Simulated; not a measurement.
# Ti2O2, B3LYP: a self-consistent calculation at fixed positions

Program: an electronic-structure code (development build), plane waves with its own PAW datasets. The cell is a known structure type with other elements put in, at an estimated volume. It was generated, and needn't be a real material.

## Input

Lengths are in Å, energies in eV and positions fractional. Keys for the starting density, mixing and convergence are left out.

```yaml
crystal:
  lattice:
    - [2.434576, 1.779059, 0.0]
    - [2.434576, -1.779059, 0.0]
    - [0.883687, 0.0, -5.258136]
  atoms:
    - { symbol: Ti, position: [0.5, 0.0, 0.0], spin: 1.0 }
    - { symbol: Ti, position: [0.0, 0.5, 0.5], spin: -1.0 }
    - { symbol: O, position: [0.4184, 0.5816, 0.75] }
    - { symbol: O, position: [0.5816, 0.4184, 0.25] }
kpoints:
  mp_grid: { grid: [6, 6, 4], shift: [0, 0, 0] }
magnetization:
  spin_polarized: true
scf:
  occupations: { method: fermi_dirac }
hamiltonian:
  pseudopotentials: { kind: paw }
  xc: b3lyp
basis:
  ecutwfc: 420
```

## Result

- Free energy: -6152.4570 eV per cell, -1538.1142 eV per atom (its zero depends on the PAW datasets)
- Energy extrapolated to zero smearing: -6152.4551 eV per cell
- Valence electrons: 36
- k-points at the start of the run: 76
- Spin: collinear
- Total spin moment of the cell: about 0.0 μB

Electrons near each atom are the smooth valence density's integral over a sphere (radii in Å: Ti 1.40, O 0.95). The spheres may overlap, only waves up to 11 Å⁻¹ are summed, and the values aren't ionic charges. The spin moments are the program's own, from other spheres that don't overlap.

| Atom | Electrons | Spin moment, μB |
|---|---|---|
| Ti 1 | 11.36 | 0.58 |
| Ti 2 | 11.36 | -0.58 |
| O 3 | 5.85 | 0.00 |
| O 4 | 5.85 | 0.00 |

Long-wave Fourier components of the smooth valence density, as its integral over the cell times exp(-iG·r), in electrons:

| h k l | d, Å | Re | Im |
|---|---|---|---|
| 0 1 0 | 2.859 | -7.38 | 0.00 |
| 1 0 0 | 2.859 | -7.38 | 0.00 |
| 0 0 2 | 2.629 | 4.80 | 0.00 |
| 0 1 1 | 2.623 | 9.11 | 0.00 |
| 1 0 1 | 2.623 | -9.11 | 0.00 |
| 0 1 -1 | 2.414 | 15.9 | 0.00 |
| 1 0 -1 | 2.414 | -15.9 | 0.00 |
| 1 1 0 | 2.401 | -4.24 | 0.00 |
| 0 1 2 | 2.038 | 5.73 | 0.00 |
| 1 0 2 | 2.038 | 5.73 | 0.00 |
| 1 1 2 | 1.940 | -15.1 | 0.00 |
| 0 1 -2 | 1.847 | 4.83 | 0.00 |
| 1 0 -2 | 1.847 | 4.83 | 0.00 |
| 1 -1 0 | 1.779 | -5.41 | 0.00 |

This state isn't known to be the ground state. A hybrid can settle in a wrong state on a partly filled d or f shell, so these values are doubtful.
